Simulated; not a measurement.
# S4MnGa2, a composed functional: a self-consistent calculation at fixed positions

Program: an electronic-structure code (development build), plane waves with its own PAW datasets. The cell is a known structure type with other elements put in, then strained and with its atoms displaced. It was generated, and needn't be a real material.

## Input

Lengths are in Å, energies in eV and positions fractional. Keys for the starting density, mixing and convergence are left out.

```yaml
crystal:
  lattice:
    - [-0.058844, 5.313273, -0.022694]
    - [5.297616, -0.058844, 0.033537]
    - [2.587598, 2.648725, -5.02367]
  atoms:
    - { symbol: S, position: [0.389662, 0.375103, 0.752617] }
    - { symbol: S, position: [0.618836, 0.09545, 0.265026] }
    - { symbol: S, position: [0.873259, 0.886449, 0.737112] }
    - { symbol: S, position: [0.129727, 0.62426, 0.221095] }
    - { symbol: Mn, position: [0.251646, 0.745936, 0.492578] }
    - { symbol: Ga, position: [0.733689, 0.259071, 0.521171] }
    - { symbol: Ga, position: [0.024331, 0.001342, 0.001323] }
kpoints:
  mp_grid: { grid: [4, 4, 4], shift: [0.0, 0.0, 0.0] }
magnetization:
  spin_polarized: false
scf:
  occupations: { method: cold, width: 0.1445 }
  lower_state_search: "off"
hamiltonian:
  pseudopotentials: { kind: paw }
  xc:
    exchange: { pbe: { weight: 1.0, kappa: 0.484, mu: 0.1464 } }
    correlation: { pbe: { weight: 1.0, beta: 0.0544 } }
total_charge: 2
basis:
  ecutwfc: 420
```

## Result

- Free energy: -14932.0111 eV per cell, -2133.1444 eV per atom (its zero depends on the PAW datasets)
- Energy extrapolated to zero smearing: -14932.0127 eV per cell
- Valence electrons: 63
- k-points at the start of the run: 36
- Spin: not polarised

Electrons near each atom are the smooth valence density's integral over a sphere (radii in Å: S 1.32, Mn 1.40, Ga 1.40). The spheres may overlap, only waves up to 11 Å⁻¹ are summed, and the values aren't ionic charges.

| Atom | Electrons |
|---|---|
| S 1 | 5.36 |
| S 2 | 5.23 |
| S 3 | 5.18 |
| S 4 | 5.24 |
| Mn 5 | 14.43 |
| Ga 6 | 12.39 |
| Ga 7 | 12.30 |

Long-wave Fourier components of the smooth valence density, as its integral over the cell times exp(-iG·r), in electrons:

| h k l | d, Å | Re | Im |
|---|---|---|---|
| 0 0 1 | 5.029 | -12.6 | 0.85 |
| 1 0 1 | 4.713 | 9.87 | -1.18 |
| 0 1 0 | 4.711 | 10.5 | 2.05 |
| 1 0 0 | 4.681 | 8.87 | -3.33 |
| 0 1 1 | 4.662 | 13.3 | -1.88 |
| 1 -1 0 | 3.793 | -11.4 | -2.07 |
| 1 1 1 | 3.710 | -11.5 | -0.20 |
| 1 -1 1 | 3.050 | 28.5 | 9.39 |
| 1 -1 -1 | 3.007 | 27.0 | -9.75 |
| 1 1 0 | 2.990 | 28.0 | 9.21 |
| 1 1 2 | 2.981 | 28.7 | -12.5 |
| 0 1 -1 | 2.849 | 6.60 | -0.72 |
| 1 0 2 | 2.846 | 10.6 | -4.01 |
| 1 0 -1 | 2.825 | 11.7 | -0.38 |

This state isn't known to be the ground state.
